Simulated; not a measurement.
# Pt4Sn4Hf4, PBE: a self-consistent calculation at fixed positions

Program: an electronic-structure code (development build), plane waves with its own PAW datasets. The cell is strained, with displaced atoms. It was generated, and needn't be a real material.

## Input

Lengths are in Å, energies in eV and positions fractional. Keys for the starting density, mixing and convergence are left out.

```yaml
crystal:
  lattice:
    - [-6.13139, -0.097041, -0.036068]
    - [0.036068, -0.018538, 6.42555]
    - [3.180771, 6.52007, 3.212271]
  atoms:
    - { symbol: Pt, position: [0.758933, 0.226155, 0.491706] }
    - { symbol: Pt, position: [0.252442, 0.795654, 0.457702] }
    - { symbol: Pt, position: [0.965015, 0.52011, 0.992257] }
    - { symbol: Pt, position: [0.495487, 0.032483, 0.985964] }
    - { symbol: Sn, position: [0.004761, 0.015061, 0.986319] }
    - { symbol: Sn, position: [0.469204, 0.521479, 0.980797] }
    - { symbol: Sn, position: [0.751552, 0.739283, 0.496814] }
    - { symbol: Sn, position: [0.2494, 0.235278, 0.524467] }
    - { symbol: Hf, position: [0.886709, 0.121464, 0.257327] }
    - { symbol: Hf, position: [0.342818, 0.612681, 0.210719] }
    - { symbol: Hf, position: [0.62837, 0.865264, 0.73681] }
    - { symbol: Hf, position: [0.121232, 0.397214, 0.757834] }
kpoints:
  mp_grid: { grid: [4, 3, 3], shift: [0.0, 0.5, 0.5] }
magnetization:
  spin_polarized: false
scf:
  occupations: { method: fermi_dirac }
  lower_state_search: "off"
hamiltonian:
  pseudopotentials: { kind: paw }
  xc: pbe
basis:
  ecutwfc: 420
```

## Result

- Free energy: -137074.8802 eV per cell, -11422.9067 eV per atom (its zero depends on the PAW datasets)
- Energy extrapolated to zero smearing: -137074.7793 eV per cell
- Valence electrons: 232
- k-points at the start of the run: 19
- Spin: not polarised

Electrons near each atom are the smooth valence density's integral over a sphere (radii in Å: Pt 1.40, Sn 1.40, Hf 1.40). The spheres may overlap, only waves up to 11 Å⁻¹ are summed, and the values aren't ionic charges.

| Atom | Electrons |
|---|---|
| Pt 1 | 17.02 |
| Pt 2 | 17.07 |
| Pt 3 | 17.23 |
| Pt 4 | 16.97 |
| Sn 5 | 12.50 |
| Sn 6 | 12.67 |
| Sn 7 | 12.52 |
| Sn 8 | 12.48 |
| Hf 9 | 24.31 |
| Hf 10 | 24.24 |
| Hf 11 | 24.35 |
| Hf 12 | 24.31 |

Long-wave Fourier components of the smooth valence density, as the integral over the cell of the density times exp(-iG·r), in electrons:

| h k l | d, Å | Re | Im |
|---|---|---|---|
| 0 0 1 | 6.478 | 4.37 | 1.90 |
| 0 1 0 | 5.770 | 2.93 | 1.27 |
| 0 1 1 | 5.742 | -13.6 | -1.37 |
| 1 0 -1 | 5.608 | 2.67 | -2.46 |
| 1 0 0 | 5.476 | 6.01 | -3.08 |
| 1 -1 -1 | 4.461 | -0.35 | -2.80 |
| 1 1 0 | 4.409 | -1.19 | 2.33 |
| 1 -1 -2 | 3.706 | -18.8 | -71.6 |
| 1 1 -1 | 3.691 | -9.37 | 87.3 |
| 1 -1 0 | 3.643 | -13.7 | 71.1 |
| 1 1 1 | 3.601 | -5.59 | -74.5 |
| 0 1 -1 | 3.594 | -12.0 | 5.13 |
| 1 0 -2 | 3.583 | -2.09 | -4.82 |
| 0 1 2 | 3.575 | 9.65 | 4.11 |

This state isn't known to be the ground state.
